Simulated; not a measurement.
# Zn2AgAu, a composed functional: a self-consistent calculation at fixed positions

Program: an electronic-structure code (development build), plane waves with its own PAW datasets. The cell is strained, with displaced atoms. It was generated, and needn't be a real material.

## Input

Lengths are in Å, energies in eV and positions fractional. Keys for the starting density, mixing and convergence are left out.

```yaml
crystal:
  lattice:
    - [0.034235, 3.045025, 3.052329]
    - [3.099625, -0.055145, 3.141709]
    - [3.083249, 3.118029, -0.038769]
  atoms:
    - { symbol: Zn, position: [0.259722, 0.258518, 0.242896] }
    - { symbol: Zn, position: [0.755718, 0.744191, 0.751427] }
    - { symbol: Ag, position: [0.018822, 0.027428, 0.980076] }
    - { symbol: Au, position: [0.519235, 0.487979, 0.498581] }
kpoints:
  mp_grid: { grid: [5, 5, 5], shift: [0.5, 0.5, 0.5] }
magnetization:
  spin_polarized: false
scf:
  occupations: { method: fermi_dirac }
  lower_state_search: "off"
hamiltonian:
  pseudopotentials: { kind: paw }
  xc: { exchange: r2scan, correlation: pbe }
basis:
  ecutwfc: 500
```

## Result

- Free energy: -27416.0788 eV per cell, -6854.0197 eV per atom (its zero depends on the PAW datasets)
- Energy extrapolated to zero smearing: -27416.0617 eV per cell
- Valence electrons: 62
- k-points at the start of the run: 63
- Spin: not polarised

Electrons near each atom are the smooth valence density's integral over a sphere (radii in Å: Zn 1.40, Ag 1.40, Au 1.40). The spheres may overlap, only waves up to 11 Å⁻¹ are summed, and the values aren't ionic charges.

| Atom | Electrons |
|---|---|
| Zn 1 | 11.45 |
| Zn 2 | 11.44 |
| Ag 3 | 18.25 |
| Au 4 | 18.01 |

Long-wave Fourier components of the smooth valence density, as its integral over the cell times exp(-iG·r), in electrons:

| h k l | d, Å | Re | Im |
|---|---|---|---|
| 0 1 0 | 3.640 | -0.33 | -3.47 |
| 0 0 1 | 3.615 | 1.07 | 1.66 |
| 1 1 1 | 3.556 | 1.09 | -1.86 |
| 1 0 0 | 3.504 | 0.49 | -0.04 |
| 1 1 0 | 3.114 | 7.37 | -3.31 |
| 1 0 1 | 3.107 | 7.78 | -0.74 |
| 0 1 1 | 3.074 | 7.69 | 0.25 |
| 0 1 -1 | 2.246 | 31.6 | -2.64 |
| 1 2 1 | 2.206 | 30.9 | -3.47 |
| 1 1 2 | 2.192 | 31.2 | -0.89 |
| 1 -1 0 | 2.178 | 30.8 | -1.61 |
| 1 0 -1 | 2.170 | 30.5 | -4.17 |
| 2 1 1 | 2.155 | 30.1 | -5.00 |
| 1 2 0 | 1.904 | 1.79 | -3.77 |

This state isn't known to be the ground state.
